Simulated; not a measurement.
# Ag2Zr2Ru3BrB2, PBE: a self-consistent calculation at fixed positions

Program: an electronic-structure code (development build), plane waves with its own PAW datasets. The cell is a stack of two films. It was generated, and needn't be a real material.

## Input

Lengths are in Å, energies in eV and positions fractional. Keys for the starting density, mixing and convergence are left out.

```yaml
crystal:
  lattice:
    - [3.356758, -0.026512, -0.013692]
    - [-0.049341, 6.191335, 0.037493]
    - [-0.03675, 0.054072, 8.829652]
  atoms:
    - { symbol: Ag, position: [0.330379, 0.10678, 0.121112] }
    - { symbol: Ag, position: [0.830123, 0.917095, 0.341314] }
    - { symbol: Zr, position: [0.324904, 0.68532, 0.122913] }
    - { symbol: Zr, position: [0.841118, 0.375467, 0.336702] }
    - { symbol: Ru, position: [0.913889, 0.740019, 0.640221] }
    - { symbol: Ru, position: [0.940632, 0.988921, 0.879287] }
    - { symbol: Ru, position: [0.95719, 0.256734, 0.640214] }
    - { symbol: Br, position: [0.434165, 0.472434, 0.889193] }
    - { symbol: B, position: [0.411687, 0.49156, 0.56066] }
    - { symbol: B, position: [0.446095, 0.990975, 0.716539] }
kpoints:
  mp_grid: { grid: [5, 3, 2], shift: [0.5, 0.0, 0.5] }
magnetization:
  spin_polarized: false
scf:
  occupations: { method: fermi_dirac }
  lower_state_search: "off"
hamiltonian:
  pseudopotentials: { kind: paw }
  xc: pbe
basis:
  ecutwfc: 420
```

## Result

- Free energy: -44274.9942 eV per cell, -4427.4994 eV per atom (its zero depends on the PAW datasets)
- Energy extrapolated to zero smearing: -44274.8127 eV per cell
- Valence electrons: 123
- k-points at the start of the run: 15
- Spin: not polarised

Electrons near each atom are the smooth valence density's integral over a sphere (radii in Å: Ag 1.40, Zr 1.40, Ru 1.40, Br 1.40, B 1.15). The spheres may overlap, only waves up to 11 Å⁻¹ are summed, and the values aren't ionic charges.

| Atom | Electrons |
|---|---|
| Ag 1 | 18.23 |
| Ag 2 | 18.09 |
| Zr 3 | 10.08 |
| Zr 4 | 9.96 |
| Ru 5 | 14.92 |
| Ru 6 | 15.12 |
| Ru 7 | 15.02 |
| Br 8 | 6.12 |
| B 9 | 2.58 |
| B 10 | 2.68 |

Long-wave Fourier components of the smooth valence density, as its integral over the cell times exp(-iG·r), in electrons:

| h k l | d, Å | Re | Im |
|---|---|---|---|
| 0 0 1 | 8.829 | -1.10 | -3.25 |
| 0 1 0 | 6.190 | 24.3 | 0.04 |
| 0 1 1 | 5.098 | 10.6 | -8.81 |
| 0 1 -1 | 5.040 | 10.5 | 4.10 |
| 0 0 2 | 4.415 | -12.8 | -12.0 |
| 0 1 2 | 3.615 | -9.33 | 6.38 |
| 0 1 -2 | 3.574 | -0.37 | -8.62 |
| 1 0 0 | 3.356 | 23.7 | 9.00 |
| 1 0 -1 | 3.146 | -12.6 | -38.7 |
| 1 0 1 | 3.129 | -21.9 | -8.36 |
| 0 2 0 | 3.095 | 1.09 | 2.61 |
| 1 -1 0 | 2.970 | 16.6 | 1.83 |
| 0 0 3 | 2.943 | 15.0 | 3.05 |
| 0 2 1 | 2.932 | 16.3 | -28.0 |

This state isn't known to be the ground state.
